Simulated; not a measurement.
# Ru2F6, r2SCAN: a self-consistent calculation at fixed positions

Program: an electronic-structure code (development build), plane waves with its own PAW datasets. The cell is strained, with displaced atoms. It was generated, and needn't be a real material.

## Input

Lengths are in Å, energies in eV and positions fractional. Keys for the starting density, mixing and convergence are left out.

```yaml
crystal:
  lattice:
    - [-0.005524, -2.839529, 4.135437]
    - [2.273382, -1.612235, -4.118204]
    - [3.15743, 1.639694, 4.129625]
  atoms:
    - { symbol: Ru, position: [0.942489, 0.992385, 0.031545] }
    - { symbol: Ru, position: [0.539667, 0.491653, 0.469326] }
    - { symbol: F, position: [0.405732, 0.990147, 0.817455] }
    - { symbol: F, position: [0.127197, 0.261555, 0.746175] }
    - { symbol: F, position: [0.732328, 0.588086, 0.757926] }
    - { symbol: F, position: [0.632471, 0.098145, 0.211305] }
    - { symbol: F, position: [0.906614, 0.712267, 0.234821] }
    - { symbol: F, position: [0.269978, 0.392873, 0.235858] }
kpoints:
  mp_grid: { grid: [4, 5, 4], shift: [0.5, 0.0, 0.0] }
magnetization:
  spin_polarized: false
scf:
  occupations: { method: fermi_dirac }
  lower_state_search: "off"
hamiltonian:
  pseudopotentials: { kind: paw }
  xc: r2scan
basis:
  ecutwfc: 500
```

## Result

- Free energy: -16633.4113 eV per cell, -2079.1764 eV per atom (its zero depends on the PAW datasets)
- Energy extrapolated to zero smearing: -16633.2940 eV per cell
- Valence electrons: 74
- k-points at the start of the run: 40
- Spin: not polarised

Electrons near each atom are the smooth valence density's integral over a sphere (radii in Å: Ru 1.40, F 0.96). The spheres may overlap, only waves up to 11 Å⁻¹ are summed, and the values aren't ionic charges.

| Atom | Electrons |
|---|---|
| Ru 1 | 16.12 |
| Ru 2 | 15.44 |
| F 3 | 6.68 |
| F 4 | 6.72 |
| F 5 | 6.76 |
| F 6 | 7.05 |
| F 7 | 6.81 |
| F 8 | 6.74 |

Long-wave Fourier components of the smooth valence density, as its integral over the cell times exp(-iG·r), in electrons:

| h k l | d, Å | Re | Im |
|---|---|---|---|
| 0 0 1 | 4.630 | 5.41 | -4.94 |
| 1 0 0 | 4.157 | -1.70 | 7.02 |
| 1 -1 1 | 4.128 | -0.10 | 3.40 |
| 0 1 0 | 4.106 | -0.83 | -4.02 |
| 1 -1 0 | 3.674 | 23.9 | -3.32 |
| 0 1 -1 | 3.672 | 23.1 | -0.36 |
| 1 0 1 | 3.669 | 22.0 | -0.35 |
| 1 0 -1 | 2.724 | 10.2 | 1.92 |
| 1 -1 2 | 2.706 | 15.4 | 0.30 |
| 0 1 1 | 2.694 | 20.3 | 1.84 |
| 2 -1 1 | 2.508 | -1.77 | 2.28 |
| 1 1 0 | 2.498 | -1.30 | 3.39 |
| 1 -2 1 | 2.486 | 6.37 | -0.62 |
| 0 1 -2 | 2.342 | 3.69 | 6.28 |

This state isn't known to be the ground state.
